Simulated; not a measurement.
# Li4Br4O8, PBE: a self-consistent calculation at fixed positions

Program: an electronic-structure code (development build), plane waves with its own PAW datasets. The cell is a known structure type with other elements put in, then strained and with its atoms displaced. It was generated, and needn't be a real material.

## Input

Lengths are in Å, energies in eV and positions fractional. Keys for the starting density, mixing and convergence are left out.

```yaml
crystal:
  lattice:
    - [4.897953, -0.006845, 0.021424]
    - [-0.006845, 4.817339, 0.03713]
    - [0.04672, 0.08097, 10.544918]
  atoms:
    - { symbol: Li, position: [0.230131, 0.75319, 0.238969] }
    - { symbol: Li, position: [0.741674, 0.25117, 0.730311] }
    - { symbol: Li, position: [0.756152, 0.250325, 0.237153] }
    - { symbol: Li, position: [0.195674, 0.717475, 0.750727] }
    - { symbol: Br, position: [0.729514, 0.745911, 0.067771] }
    - { symbol: Br, position: [0.753114, 0.760161, 0.555304] }
    - { symbol: Br, position: [0.255898, 0.220857, 0.418489] }
    - { symbol: Br, position: [0.196979, 0.261925, 0.93152] }
    - { symbol: O, position: [0.567398, 0.522727, 0.145064] }
    - { symbol: O, position: [0.964253, 0.550758, 0.660276] }
    - { symbol: O, position: [0.915622, 0.948973, 0.150761] }
    - { symbol: O, position: [0.53091, 0.894035, 0.671392] }
    - { symbol: O, position: [0.053551, 0.468387, 0.344176] }
    - { symbol: O, position: [0.443349, 0.427025, 0.873391] }
    - { symbol: O, position: [0.450798, 0.080083, 0.342762] }
    - { symbol: O, position: [0.037362, 0.07679, 0.853655] }
kpoints:
  mp_grid: { grid: [4, 4, 2], shift: [0.5, 0.0, 0.5] }
magnetization:
  spin_polarized: false
scf:
  occupations: { method: fermi_dirac }
  lower_state_search: "off"
hamiltonian:
  pseudopotentials: { kind: paw }
  xc: pbe
basis:
  ecutwfc: 420
```

## Result

- Free energy: -16474.5743 eV per cell, -1029.6609 eV per atom (its zero depends on the PAW datasets)
- Energy extrapolated to zero smearing: -16474.5448 eV per cell
- Valence electrons: 88
- k-points at the start of the run: 16
- Spin: not polarised

Electrons near each atom are the smooth valence density's integral over a sphere (radii in Å: Li 1.40, Br 1.40, O 0.95). The spheres may overlap, only waves up to 11 Å⁻¹ are summed, and the values aren't ionic charges.

| Atom | Electrons |
|---|---|
| Li 1 | 3.07 |
| Li 2 | 3.04 |
| Li 3 | 3.61 |
| Li 4 | 3.73 |
| Br 5 | 8.20 |
| Br 6 | 6.68 |
| Br 7 | 8.49 |
| Br 8 | 9.00 |
| O 9 | 5.93 |
| O 10 | 5.67 |
| O 11 | 5.87 |
| O 12 | 5.64 |
| O 13 | 5.71 |
| O 14 | 5.89 |
| O 15 | 6.13 |
| O 16 | 6.07 |

Long-wave Fourier components of the smooth valence density, as its integral over the cell times exp(-iG·r), in electrons:

| h k l | d, Å | Re | Im |
|---|---|---|---|
| 0 0 1 | 10.544 | 2.46 | -1.08 |
| 0 0 2 | 5.272 | -10.6 | 0.65 |
| 1 0 0 | 4.898 | 1.84 | 1.02 |
| 0 1 0 | 4.817 | -1.61 | -1.05 |
| 1 0 1 | 4.457 | 1.18 | 2.94 |
| 1 0 -1 | 4.427 | -1.45 | -0.37 |
| 0 1 1 | 4.407 | -2.73 | -2.89 |
| 0 1 -1 | 4.356 | 0.74 | -1.57 |
| 1 0 2 | 3.604 | 21.3 | 1.12 |
| 0 1 2 | 3.584 | 22.4 | 0.48 |
| 1 0 -2 | 3.572 | -23.5 | -1.08 |
| 0 1 -2 | 3.529 | -23.5 | -0.99 |
| 0 0 3 | 3.515 | 2.01 | -0.33 |
| 1 -1 0 | 3.439 | 8.81 | 0.93 |

This state isn't known to be the ground state.
